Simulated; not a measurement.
# Co3V, a composed functional: a self-consistent calculation at fixed positions

Program: an electronic-structure code (development build), plane waves with its own PAW datasets. The cell is a known structure type with other elements put in, at an estimated volume. It was generated, and needn't be a real material.

## Input

Lengths are in Å, energies in eV and positions fractional. Keys for the starting density, mixing and convergence are left out.

```yaml
crystal:
  lattice:
    - [3.603131, 0.0, 0.0]
    - [0.0, 3.603131, 0.0]
    - [0.0, 0.0, 3.603131]
  atoms:
    - { symbol: Co, position: [0.0, 0.5, 0.5] }
    - { symbol: Co, position: [0.5, 0.0, 0.5] }
    - { symbol: Co, position: [0.5, 0.5, 0.0] }
    - { symbol: V, position: [0.0, 0.0, 0.0] }
kpoints:
  mp_grid: { grid: [5, 5, 5], shift: [0.0, 0.0, 0.0] }
magnetization:
  spin_polarized: false
scf:
  occupations: { method: fermi_dirac }
  lower_state_search: "off"
hamiltonian:
  pseudopotentials: { kind: paw }
  xc: { exchange: r2scan, correlation: pbe }
basis:
  ecutwfc: 500
```

## Result

- Free energy: -18309.0345 eV per cell, -4577.2586 eV per atom (its zero depends on the PAW datasets)
- Energy extrapolated to zero smearing: -18308.9805 eV per cell
- Valence electrons: 64
- k-points at the start of the run: 10
- Spin: not polarised

Electrons near each atom are the smooth valence density's integral over a sphere (radii in Å: Co 1.39, V 1.40). The spheres may overlap, only waves up to 11 Å⁻¹ are summed, and the values aren't ionic charges.

| Atom | Electrons |
|---|---|
| Co 1 | 16.96 |
| Co 2 | 16.96 |
| Co 3 | 16.96 |
| V 4 | 12.45 |

Long-wave Fourier components of the smooth valence density, as its integral over the cell times exp(-iG·r), in electrons:

| h k l | d, Å | Re | Im |
|---|---|---|---|
| 0 0 1 | 3.603 | -4.36 | 0.00 |
| 0 1 0 | 3.603 | -4.36 | 0.00 |
| 1 0 0 | 3.603 | -4.36 | 0.00 |
| 0 1 1 | 2.548 | -4.24 | 0.00 |
| 0 1 -1 | 2.548 | -4.24 | 0.00 |
| 1 0 1 | 2.548 | -4.24 | 0.00 |
| 1 0 -1 | 2.548 | -4.24 | 0.00 |
| 1 1 0 | 2.548 | -4.24 | 0.00 |
| 1 -1 0 | 2.548 | -4.24 | 0.00 |
| 1 1 1 | 2.080 | 35.4 | 0.00 |
| 1 1 -1 | 2.080 | 35.4 | 0.00 |
| 1 -1 1 | 2.080 | 35.4 | 0.00 |
| 1 -1 -1 | 2.080 | 35.4 | 0.00 |
| 0 0 2 | 1.802 | 30.9 | 0.00 |

This state isn't known to be the ground state.
